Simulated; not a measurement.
# AuCrS2, a composed functional: a self-consistent calculation at fixed positions

Program: an electronic-structure code (development build), plane waves with its own PAW datasets. The cell matches entry 1510099 of the Crystallography Open Database, at 1.001 times its volume per atom.

## Input

Lengths are in Å, energies in eV and positions fractional. Keys for the starting density, mixing and convergence are left out.

```yaml
crystal:
  lattice:
    - [1.74158816, 1.00550297, 7.15613038]
    - [-1.74158816, 1.00550297, 7.15613038]
    - [0.0, -2.01101594, 7.15613038]
  atoms:
    - { symbol: Au, position: [0.8327, 0.8328, 0.8327] }
    - { symbol: Cr, position: [0.3333, 0.3333, 0.3333], spin: 3.0 }
    - { symbol: S, position: [0.9403, 0.9404, 0.9403] }
    - { symbol: S, position: [0.7253, 0.7254, 0.7253] }
kpoints:
  mp_grid: { grid: [4, 4, 4], shift: [0, 0, 0] }
magnetization:
  spin_polarized: true
scf:
  occupations: { method: fermi_dirac, width: 0.0827 }
hamiltonian:
  pseudopotentials: { kind: paw }
  xc: { preset: r2scan0, exx: 0.095 }
basis:
  ecutwfc: 500
```

## Result

The hybrid ran on the mesh above. Its free energy and density were then corrected to a 6×6×6 mesh, by adding the change that an r2SCAN run showed between the two meshes.

- Free energy: -18359.0020 eV per cell, -4589.7505 eV per atom (its zero depends on the PAW datasets)
- Valence electrons: 45
- k-points at the start of the run: 24
- Spin: collinear
- Total spin moment of the cell: about 3.0 μB

Electrons near each atom are the smooth valence density's integral over a sphere (radii in Å: Au 1.40, Cr 1.40, S 1.32). The spheres may overlap, only waves up to 11 Å⁻¹ are summed, and the values aren't ionic charges. The spin moments are the program's own, from other spheres that don't overlap.

| Atom | Electrons | Spin moment, μB |
|---|---|---|
| Au 1 | 17.90 | -0.01 |
| Cr 2 | 13.50 | 2.76 |
| S 3 | 5.60 | -0.06 |
| S 4 | 5.61 | -0.06 |

Long-wave Fourier components of the smooth valence density, as its integral over the cell times exp(-iG·r), in electrons:

| h k l | d, Å | Re | Im |
|---|---|---|---|
| 1 1 1 | 7.156 | 0.06 | -0.14 |
| 2 2 2 | 3.578 | 19.6 | 0.24 |
| 0 0 1 | 2.987 | 3.14 | 5.56 |
| 1 0 0 | 2.987 | 3.14 | 5.56 |
| 0 1 0 | 2.987 | 3.15 | 5.56 |
| 1 0 1 | 2.904 | -10.9 | 18.6 |
| 1 1 0 | 2.904 | -10.9 | 18.6 |
| 0 1 1 | 2.904 | -10.9 | 18.6 |
| 1 1 2 | 2.630 | -7.46 | -13.2 |
| 2 1 1 | 2.630 | -7.46 | -13.2 |
| 1 2 1 | 2.630 | -7.46 | -13.2 |
| 2 1 2 | 2.468 | -0.80 | 1.64 |
| 2 2 1 | 2.468 | -0.81 | 1.64 |
| 1 2 2 | 2.468 | -0.81 | 1.64 |

This state isn't known to be the ground state. A hybrid can settle in a wrong state on a partly filled d or f shell, so these values are doubtful.
